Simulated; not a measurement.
# BiGd, a composed functional: a self-consistent calculation at fixed positions

Program: an electronic-structure code (development build), plane waves with its own PAW datasets. The cell is a known structure type with other elements put in, at an estimated volume. It was generated, and needn't be a real material.

## Input

Lengths are in Å, energies in eV and positions fractional. Keys for the starting density, mixing and convergence are left out.

```yaml
crystal:
  lattice:
    - [0.0, 3.249981, 3.249981]
    - [3.249981, 0.0, 3.249981]
    - [3.249981, 3.249981, 0.0]
  atoms:
    - { symbol: Bi, position: [0.0, 0.0, 0.0] }
    - { symbol: Gd, position: [0.5, 0.5, 0.5], spin: 7.0 }
kpoints:
  mp_grid: { grid: [3, 3, 3], shift: [0, 0, 0] }
magnetization:
  spin_polarized: true
scf:
  occupations: { method: fermi_dirac }
hamiltonian:
  pseudopotentials: { kind: paw }
  xc: { preset: r2scan0, exx: 0.153 }
basis:
  ecutwfc: 500
```

## Result

The hybrid ran on the mesh above. Its free energy and density were then corrected to a 5×5×5 mesh, by adding the change that an r2SCAN run showed between the two meshes.

- Free energy: -21756.7663 eV per cell, -10878.3831 eV per atom (its zero depends on the PAW datasets)
- Valence electrons: 33
- k-points at the start of the run: 4
- Spin: collinear
- Total spin moment of the cell: about 7.1 μB

Electrons near each atom are the smooth valence density's integral over a sphere (radii in Å: Bi 1.40, Gd 1.40). The spheres may overlap, only waves up to 11 Å⁻¹ are summed, and the values aren't ionic charges. The spin moments are the program's own, from other spheres that don't overlap.

| Atom | Electrons | Spin moment, μB |
|---|---|---|
| Bi 1 | 13.05 | -0.09 |
| Gd 2 | 15.51 | 7.16 |

Long-wave Fourier components of the smooth valence density, as its integral over the cell times exp(-iG·r), in electrons:

| h k l | d, Å | Re | Im |
|---|---|---|---|
| 0 1 0 | 3.753 | -2.31 | 0.00 |
| 1 0 0 | 3.753 | -2.31 | 0.00 |
| 0 0 1 | 3.753 | -2.31 | 0.00 |
| 1 1 1 | 3.753 | -2.31 | 0.00 |
| 1 1 0 | 3.250 | 19.6 | 0.00 |
| 0 1 1 | 3.250 | 19.6 | 0.00 |
| 1 0 1 | 3.250 | 19.6 | 0.00 |
| 1 -1 0 | 2.298 | 13.4 | 0.00 |
| 0 1 -1 | 2.298 | 13.4 | 0.00 |
| 1 0 -1 | 2.298 | 13.4 | 0.00 |
| 1 2 1 | 2.298 | 13.4 | 0.00 |
| 2 1 1 | 2.298 | 13.4 | 0.00 |
| 1 1 2 | 2.298 | 13.4 | 0.00 |
| 2 2 1 | 1.960 | -2.25 | 0.00 |

This state isn't known to be the ground state.
